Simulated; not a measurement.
# Ir2Si2Sm, PBE +U: a self-consistent calculation at fixed positions

Program: an electronic-structure code (development build), plane waves with its own PAW datasets. The cell is strained, with displaced atoms. It was generated, and needn't be a real material.

## Input

Lengths are in Å, energies in eV and positions fractional. Keys for the starting density, mixing and convergence are left out.

```yaml
crystal:
  lattice:
    - [-0.01863, 4.139691, -0.0083]
    - [4.050269, -0.01863, 0.009695]
    - [2.00387, 2.07076, -4.975247]
  atoms:
    - { symbol: Ir, position: [0.756271, 0.178249, 0.510482], spin: 1.0 }
    - { symbol: Ir, position: [0.291139, 0.752232, 0.522336], spin: 1.0 }
    - { symbol: Si, position: [0.406537, 0.477675, 0.193697] }
    - { symbol: Si, position: [0.610829, 0.619834, 0.769645] }
    - { symbol: Sm, position: [0.013819, 0.067025, 0.975242], spin: 5.0 }
kpoints:
  mp_grid: { grid: [5, 5, 4], shift: [0.5, 0.0, 0.5] }
magnetization:
  spin_polarized: true
scf:
  occupations: { method: fermi_dirac }
hamiltonian:
  pseudopotentials: { kind: paw }
  xc: pbe
  hubbard:
    projectors: all-electron-ortho-atomic
    sites:
      - { species: Ir, l: d, u_eff: 0.71 }
      - { species: Sm, l: f, u_eff: 7.43 }
basis:
  ecutwfc: 420
```

## Result

- Free energy: -33386.9039 eV per cell, -6677.3808 eV per atom (its zero depends on the PAW datasets)
- Energy extrapolated to zero smearing: -33386.8638 eV per cell
- Valence electrons: 58
- k-points at the start of the run: 50
- Spin: collinear
- Total spin moment of the cell: about 5.2 μB

Electrons near each atom are the smooth valence density's integral over a sphere (radii in Å: Ir 1.40, Si 1.40, Sm 1.40). The spheres may overlap, only waves up to 11 Å⁻¹ are summed, and the values aren't ionic charges. The spin moments are the program's own, from other spheres that don't overlap.

| Atom | Electrons | Spin moment, μB |
|---|---|---|
| Ir 1 | 16.26 | 0.00 |
| Ir 2 | 16.29 | -0.01 |
| Si 3 | 3.77 | 0.00 |
| Si 4 | 4.59 | 0.00 |
| Sm 5 | 13.70 | 5.04 |

Long-wave Fourier components of the smooth valence density, as its integral over the cell times exp(-iG·r), in electrons:

| h k l | d, Å | Re | Im |
|---|---|---|---|
| 0 0 1 | 4.976 | -14.2 | 4.95 |
| 1 0 1 | 3.828 | 11.1 | -0.35 |
| 1 0 0 | 3.817 | 4.89 | -0.34 |
| 0 1 0 | 3.758 | 11.8 | -2.07 |
| 0 1 1 | 3.745 | 1.43 | -3.06 |
| 1 -1 0 | 2.908 | -8.17 | 10.2 |
| 1 1 1 | 2.882 | -8.25 | -2.74 |
| 1 0 2 | 2.594 | 4.70 | 2.82 |
| 1 0 -1 | 2.583 | 8.70 | -1.85 |
| 0 1 -1 | 2.572 | 3.12 | -5.05 |
| 0 1 2 | 2.560 | 12.8 | -0.82 |
| 1 -1 1 | 2.518 | 21.0 | -3.94 |
| 1 -1 -1 | 2.504 | 22.4 | -3.00 |
| 1 1 0 | 2.494 | 21.6 | -2.48 |

A later search on this cell and these settings reached a lower state, so the state above isn't the ground state. An open f shell has many self-consistent states, and a run often ends in a higher one.
